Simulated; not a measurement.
# W2Cr2O6, PBE +U: a self-consistent calculation at fixed positions

Program: an electronic-structure code (development build), plane waves with its own PAW datasets. The cell is a known structure type with other elements put in, at an estimated volume. It was generated, and needn't be a real material.

## Input

Lengths are in Å, energies in eV and positions fractional. Keys for the starting density, mixing and convergence are left out.

```yaml
crystal:
  lattice:
    - [5.19637963, 0.0, 0.0]
    - [-2.59819032, 4.50019822, 0.0]
    - [-2.59819032, 1.50006303, 4.30102541]
  atoms:
    - { symbol: W, position: [0.0, 0.0, 0.0], spin: 1.0 }
    - { symbol: W, position: [0.5, 0.5, 0.5], spin: 1.0 }
    - { symbol: Cr, position: [0.2205, 0.7795, 0.6615], spin: 3.0 }
    - { symbol: Cr, position: [0.7205, 0.2795, 0.1615], spin: -3.0 }
    - { symbol: O, position: [0.3974, 0.067, 0.8548] }
    - { symbol: O, position: [0.933, 0.4756, 0.8548] }
    - { symbol: O, position: [0.5244, 0.6026, 0.8548] }
    - { symbol: O, position: [0.433, 0.1026, 0.3548] }
    - { symbol: O, position: [0.0244, 0.567, 0.3548] }
    - { symbol: O, position: [0.8974, 0.9756, 0.3548] }
kpoints:
  mp_grid: { grid: [4, 4, 4], shift: [0.0, 0.0, 0.0] }
magnetization:
  spin_polarized: true
scf:
  occupations: { method: fermi_dirac, width: 0.0946 }
hamiltonian:
  pseudopotentials: { kind: paw }
  xc: pbe
  hubbard:
    projectors: all-electron-ortho-atomic
    sites:
      - { species: Cr, l: d, u: 3.54, j: 0.91 }
      - { species: W, l: d, u: 2.21, j: 0.74 }
basis:
  ecutwfc: 420
```

## Result

- Free energy: -30920.3194 eV per cell, -3092.0319 eV per atom (its zero depends on the PAW datasets)
- Energy extrapolated to zero smearing: -30920.3194 eV per cell
- Valence electrons: 92
- k-points at the start of the run: 14
- Spin: collinear
- Total spin moment of the cell: about 0.0 μB

Electrons near each atom are the smooth valence density's integral over a sphere (radii in Å: W 1.40, Cr 1.40, O 0.95). The spheres may overlap, only waves up to 11 Å⁻¹ are summed, and the values aren't ionic charges. The spin moments are the program's own, from other spheres that don't overlap.

| Atom | Electrons | Spin moment, μB |
|---|---|---|
| W 1 | 12.33 | -1.37 |
| W 2 | 12.33 | 1.37 |
| Cr 3 | 15.16 | 2.10 |
| Cr 4 | 15.16 | -2.10 |
| O 5 | 5.84 | 0.02 |
| O 6 | 5.84 | 0.02 |
| O 7 | 5.84 | 0.02 |
| O 8 | 5.84 | -0.02 |
| O 9 | 5.84 | -0.02 |
| O 10 | 5.84 | -0.02 |

Long-wave Fourier components of the smooth valence density, as its integral over the cell times exp(-iG·r), in electrons:

| h k l | d, Å | Re | Im |
|---|---|---|---|
| 0 1 1 | 3.691 | -7.43 | -14.2 |
| 1 0 -1 | 3.691 | -7.43 | 14.2 |
| 1 -1 0 | 3.691 | -7.43 | -14.2 |
| 0 1 -1 | 2.622 | 20.9 | -5.52 |
| 1 0 1 | 2.622 | 20.9 | 5.52 |
| 1 -1 -2 | 2.622 | 20.9 | -5.52 |
| 1 1 0 | 2.598 | 20.1 | 0.00 |
| 1 -2 -1 | 2.598 | 20.1 | 0.00 |
| 2 -1 -1 | 2.598 | 20.1 | 0.00 |
| 1 1 -1 | 2.224 | -8.10 | -6.26 |
| 1 -2 0 | 2.224 | 8.10 | -6.26 |
| 1 1 1 | 2.224 | 8.10 | -6.26 |
| 1 -2 -2 | 2.224 | -8.10 | -6.26 |
| 2 -1 0 | 2.224 | -8.10 | 6.26 |

This state isn't known to be the ground state.
